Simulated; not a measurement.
# Al2Ag2S2F2, BLYP: a self-consistent calculation at fixed positions

Program: an electronic-structure code (development build), plane waves with its own PAW datasets. The cell is a known structure type with other elements put in, then strained and with its atoms displaced. It was generated, and needn't be a real material.

## Input

Lengths are in Å, energies in eV and positions fractional. Keys for the starting density, mixing and convergence are left out.

```yaml
crystal:
  lattice:
    - [3.751561, -0.01131, 0.040491]
    - [-0.01131, 3.782444, 0.069136]
    - [0.089849, 0.153413, 8.049682]
  atoms:
    - { symbol: Al, position: [0.23515, 0.276979, 0.385304] }
    - { symbol: Al, position: [0.76335, 0.827286, 0.693628] }
    - { symbol: Ag, position: [0.76862, 0.239012, 0.016375] }
    - { symbol: Ag, position: [0.288559, 0.754219, 0.965009] }
    - { symbol: S, position: [0.683132, 0.731992, 0.190016] }
    - { symbol: S, position: [0.299691, 0.316095, 0.789815] }
    - { symbol: F, position: [0.856437, 0.203381, 0.487175] }
    - { symbol: F, position: [0.233079, 0.763648, 0.515786] }
kpoints:
  mp_grid: { grid: [5, 5, 3], shift: [0.0, 0.0, 0.5] }
magnetization:
  spin_polarized: false
scf:
  occupations: { method: gaussian, width: 0.0148 }
  lower_state_search: "off"
hamiltonian:
  pseudopotentials: { kind: paw }
  xc: blyp
basis:
  ecutwfc: 420
```

## Result

- Free energy: -19725.8776 eV per cell, -2465.7347 eV per atom (its zero depends on the PAW datasets)
- Energy extrapolated to zero smearing: -19725.8772 eV per cell
- Valence electrons: 70
- k-points at the start of the run: 38
- Spin: not polarised

Electrons near each atom are the smooth valence density's integral over a sphere (radii in Å: Al 1.40, Ag 1.40, S 1.32, F 0.96). The spheres may overlap, only waves up to 11 Å⁻¹ are summed, and the values aren't ionic charges.

| Atom | Electrons |
|---|---|
| Al 1 | 2.82 |
| Al 2 | 1.90 |
| Ag 3 | 18.46 |
| Ag 4 | 18.60 |
| S 5 | 5.54 |
| S 6 | 5.64 |
| F 7 | 6.83 |
| F 8 | 6.73 |

Long-wave Fourier components of the smooth valence density, as its integral over the cell times exp(-iG·r), in electrons:

| h k l | d, Å | Re | Im |
|---|---|---|---|
| 0 0 1 | 8.044 | 22.4 | 3.01 |
| 0 0 2 | 4.022 | 32.9 | 2.66 |
| 0 1 0 | 3.780 | 2.02 | 0.53 |
| 1 0 0 | 3.751 | 0.15 | -0.99 |
| 0 1 1 | 3.472 | -1.95 | -0.35 |
| 1 0 1 | 3.429 | 3.17 | 1.56 |
| 0 1 -1 | 3.373 | -0.62 | 0.86 |
| 1 0 -1 | 3.371 | -16.2 | 3.14 |
| 0 1 2 | 2.808 | 1.24 | -1.00 |
| 1 0 2 | 2.774 | 12.4 | -0.58 |
| 1 0 -2 | 2.713 | -4.38 | 1.00 |
| 0 1 -2 | 2.705 | 6.66 | -0.55 |
| 0 0 3 | 2.681 | 7.27 | 2.83 |
| 1 -1 0 | 2.671 | -26.0 | 8.86 |

This state isn't known to be the ground state.
